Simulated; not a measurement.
# Ba4Bi4Zn2, a composed functional: a self-consistent calculation at fixed positions

Program: an electronic-structure code (development build), plane waves with its own PAW datasets. The cell is strained, with displaced atoms. It was generated, and needn't be a real material.

## Input

Lengths are in Å, energies in eV and positions fractional. Keys for the starting density, mixing and convergence are left out.

```yaml
crystal:
  lattice:
    - [-0.070087, -0.13447, 7.145164]
    - [7.195664, -3.5907, 3.570815]
    - [7.270157, 3.599371, -3.712442]
  atoms:
    - { symbol: Ba, position: [0.307485, 0.041856, 0.672968] }
    - { symbol: Ba, position: [0.692315, 0.930784, 0.351078] }
    - { symbol: Ba, position: [0.236724, 0.635855, 0.104038] }
    - { symbol: Ba, position: [0.784729, 0.342868, 0.931637] }
    - { symbol: Bi, position: [0.306269, 0.812505, 0.424924] }
    - { symbol: Bi, position: [0.723183, 0.181895, 0.594669] }
    - { symbol: Bi, position: [0.203308, 0.394281, 0.838374] }
    - { symbol: Bi, position: [0.792796, 0.598181, 0.1796] }
    - { symbol: Zn, position: [0.235251, 0.521724, 0.50481] }
    - { symbol: Zn, position: [0.752277, 0.510134, 0.488963] }
kpoints:
  mp_grid: { grid: [4, 3, 3], shift: [0.5, 0.0, 0.5] }
magnetization:
  spin_polarized: false
scf:
  occupations: { method: fermi_dirac }
  lower_state_search: "off"
hamiltonian:
  pseudopotentials: { kind: paw }
  xc: { exchange: r2scan, correlation: pbesol }
basis:
  ecutwfc: 500
```

## Result

- Free energy: -80271.9895 eV per cell, -8027.1989 eV per atom (its zero depends on the PAW datasets)
- Energy extrapolated to zero smearing: -80271.9825 eV per cell
- Valence electrons: 124
- k-points at the start of the run: 18
- Spin: not polarised

Electrons near each atom are the smooth valence density's integral over a sphere (radii in Å: Ba 1.40, Bi 1.40, Zn 1.40). The spheres may overlap, only waves up to 11 Å⁻¹ are summed, and the values aren't ionic charges.

| Atom | Electrons |
|---|---|
| Ba 1 | 7.36 |
| Ba 2 | 7.37 |
| Ba 3 | 7.38 |
| Ba 4 | 7.37 |
| Bi 5 | 13.04 |
| Bi 6 | 13.01 |
| Bi 7 | 13.01 |
| Bi 8 | 13.03 |
| Zn 9 | 11.16 |
| Zn 10 | 11.24 |

Long-wave Fourier components of the smooth valence density, as its integral over the cell times exp(-iG·r), in electrons:

| h k l | d, Å | Re | Im |
|---|---|---|---|
| 0 1 1 | 7.232 | 24.2 | -1.98 |
| 1 0 -1 | 6.453 | -1.65 | -2.20 |
| 1 1 0 | 6.353 | -0.05 | -3.05 |
| 0 0 1 | 6.340 | -26.8 | -0.57 |
| 0 1 0 | 6.337 | -27.1 | 2.44 |
| 1 1 -1 | 5.116 | -4.47 | 0.04 |
| 1 0 0 | 4.924 | -1.01 | 0.55 |
| 1 0 -2 | 4.206 | -17.3 | 0.05 |
| 1 2 0 | 4.149 | 19.7 | -2.09 |
| 1 -1 -1 | 4.095 | 23.4 | 0.64 |
| 1 1 1 | 4.045 | -19.8 | 2.21 |
| 1 -1 -2 | 4.032 | -3.25 | 0.55 |
| 0 1 2 | 3.981 | -15.1 | 0.53 |
| 0 2 1 | 3.979 | -19.3 | 3.04 |

This state isn't known to be the ground state.
